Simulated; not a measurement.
# NiO2H2, a composed functional: a self-consistent calculation at fixed positions

Program: an electronic-structure code (development build), plane waves with its own PAW datasets. The cell is strained, with displaced atoms. It was generated, and needn't be a real material.

## Input

Lengths are in Å, energies in eV and positions fractional. Keys for the starting density, mixing and convergence are left out.

```yaml
crystal:
  lattice:
    - [3.131927, -0.014125, 0.002355]
    - [-1.578196, 2.749304, 0.014565]
    - [0.003468, 0.026776, 4.596946]
  atoms:
    - { symbol: Ni, position: [0.004284, 0.020304, 0.003575], spin: 2.0 }
    - { symbol: O, position: [0.352891, 0.687877, 0.209755] }
    - { symbol: O, position: [0.664978, 0.337896, 0.790873] }
    - { symbol: H, position: [0.302297, 0.636712, 0.463591] }
    - { symbol: H, position: [0.656705, 0.324899, 0.543103] }
kpoints:
  mp_grid: { grid: [4, 4, 2], shift: [0, 0, 0] }
magnetization:
  spin_polarized: true
scf:
  occupations: { method: fermi_dirac }
hamiltonian:
  pseudopotentials: { kind: paw }
  xc: { preset: r2scan0, exx: 0.25 }
basis:
  ecutwfc: 500
```

## Result

The hybrid ran on the mesh above. Its free energy and density were then corrected to a 7×7×4 mesh, by adding the change that an r2SCAN run showed between the two meshes.

- Free energy: -7011.0145 eV per cell, -1402.2029 eV per atom (its zero depends on the PAW datasets)
- Valence electrons: 32
- k-points at the start of the run: 20
- Spin: collinear
- Total spin moment of the cell: about 2.0 μB

Electrons near each atom are the smooth valence density's integral over a sphere (radii in Å: Ni 1.38, O 0.95, H 0.66). The spheres may overlap, only waves up to 11 Å⁻¹ are summed, and the values aren't ionic charges. The spin moments are the program's own, from other spheres that don't overlap.

| Atom | Electrons | Spin moment, μB |
|---|---|---|
| Ni 1 | 17.68 | 1.75 |
| O 2 | 5.77 | 0.07 |
| O 3 | 5.79 | 0.07 |
| H 4 | 0.66 | 0.00 |
| H 5 | 0.71 | 0.00 |

Long-wave Fourier components of the smooth valence density, as its integral over the cell times exp(-iG·r), in electrons:

| h k l | d, Å | Re | Im |
|---|---|---|---|
| 0 0 1 | 4.597 | 16.9 | -0.32 |
| 0 1 0 | 2.742 | 8.47 | -1.39 |
| 1 -1 0 | 2.730 | 8.25 | 1.18 |
| 1 0 0 | 2.709 | 7.77 | -0.13 |
| 0 1 1 | 2.367 | 17.8 | -2.19 |
| 1 -1 -1 | 2.352 | 4.78 | 1.28 |
| 0 1 -1 | 2.343 | 4.79 | -0.65 |
| 1 -1 1 | 2.343 | 17.6 | 1.04 |
| 1 0 1 | 2.341 | 5.00 | -0.18 |
| 1 0 -1 | 2.327 | 17.1 | -0.25 |
| 0 0 2 | 2.298 | 5.83 | -0.52 |
| 0 1 2 | 1.772 | 13.0 | -2.01 |
| 1 -1 -2 | 1.762 | 9.37 | 1.37 |
| 1 0 2 | 1.759 | 9.87 | -0.70 |

This state isn't known to be the ground state.
